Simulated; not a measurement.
# Te2CrF, HSE06: a self-consistent calculation at fixed positions

Program: an electronic-structure code (development build), plane waves with its own PAW datasets. The cell is a known structure type with other elements put in, at an estimated volume. It was generated, and needn't be a real material.

## Input

Lengths are in Å, energies in eV and positions fractional. Keys for the starting density, mixing and convergence are left out.

```yaml
crystal:
  lattice:
    - [4.414576, 0.0, 0.0]
    - [-2.207288, 3.823135, 0.0]
    - [0.0, 0.0, 6.990813]
  atoms:
    - { symbol: Te, position: [0.6667, 0.3333, 0.1275] }
    - { symbol: Te, position: [0.3333, 0.6667, 0.6173] }
    - { symbol: Cr, position: [0.3333, 0.6667, 0.0], spin: 3.0 }
    - { symbol: F, position: [0.0, 0.0, 0.4004] }
kpoints:
  mp_grid: { grid: [3, 3, 2], shift: [0, 0, 0] }
magnetization:
  spin_polarized: true
scf:
  occupations: { method: fermi_dirac }
hamiltonian:
  pseudopotentials: { kind: paw }
  xc: hse06
basis:
  ecutwfc: 420
```

## Result

The hybrid ran on the mesh above. Its free energy and density were then corrected to a 5×5×3 mesh, by adding the change that a PBE run showed between the two meshes.

- Free energy: -18151.0911 eV per cell, -4537.7728 eV per atom (its zero depends on the PAW datasets)
- Valence electrons: 53
- k-points at the start of the run: 8
- Spin: collinear
- Total spin moment of the cell: about 1.1 μB

Electrons near each atom are the smooth valence density's integral over a sphere (radii in Å: Te 1.40, Cr 1.40, F 0.96). The spheres may overlap, only waves up to 11 Å⁻¹ are summed, and the values aren't ionic charges. The spin moments are the program's own, from other spheres that don't overlap.

| Atom | Electrons | Spin moment, μB |
|---|---|---|
| Te 1 | 14.07 | -0.48 |
| Te 2 | 13.79 | -0.91 |
| Cr 3 | 13.01 | 3.57 |
| F 4 | 6.61 | -0.28 |

Long-wave Fourier components of the smooth valence density, as its integral over the cell times exp(-iG·r), in electrons:

| h k l | d, Å | Re | Im |
|---|---|---|---|
| 0 0 1 | 6.991 | 6.62 | -4.68 |
| 0 1 0 | 3.823 | -10.3 | 9.15 |
| 1 0 0 | 3.823 | -10.3 | -9.15 |
| 1 -1 0 | 3.823 | -10.3 | 9.14 |
| 0 0 2 | 3.495 | 12.7 | -15.2 |
| 0 1 1 | 3.354 | -21.9 | -7.31 |
| 0 1 -1 | 3.354 | 2.74 | -0.84 |
| 1 0 1 | 3.354 | 2.74 | 0.84 |
| 1 0 -1 | 3.354 | -21.9 | 7.31 |
| 1 -1 1 | 3.354 | -21.9 | -7.30 |
| 1 -1 -1 | 3.354 | 2.73 | -0.84 |
| 0 1 2 | 2.580 | -3.00 | 21.0 |
| 0 1 -2 | 2.580 | -2.83 | -4.67 |
| 1 0 2 | 2.580 | -2.83 | 4.67 |

This state isn't known to be the ground state. A hybrid can settle in a wrong state on a partly filled d or f shell, so these values are doubtful.
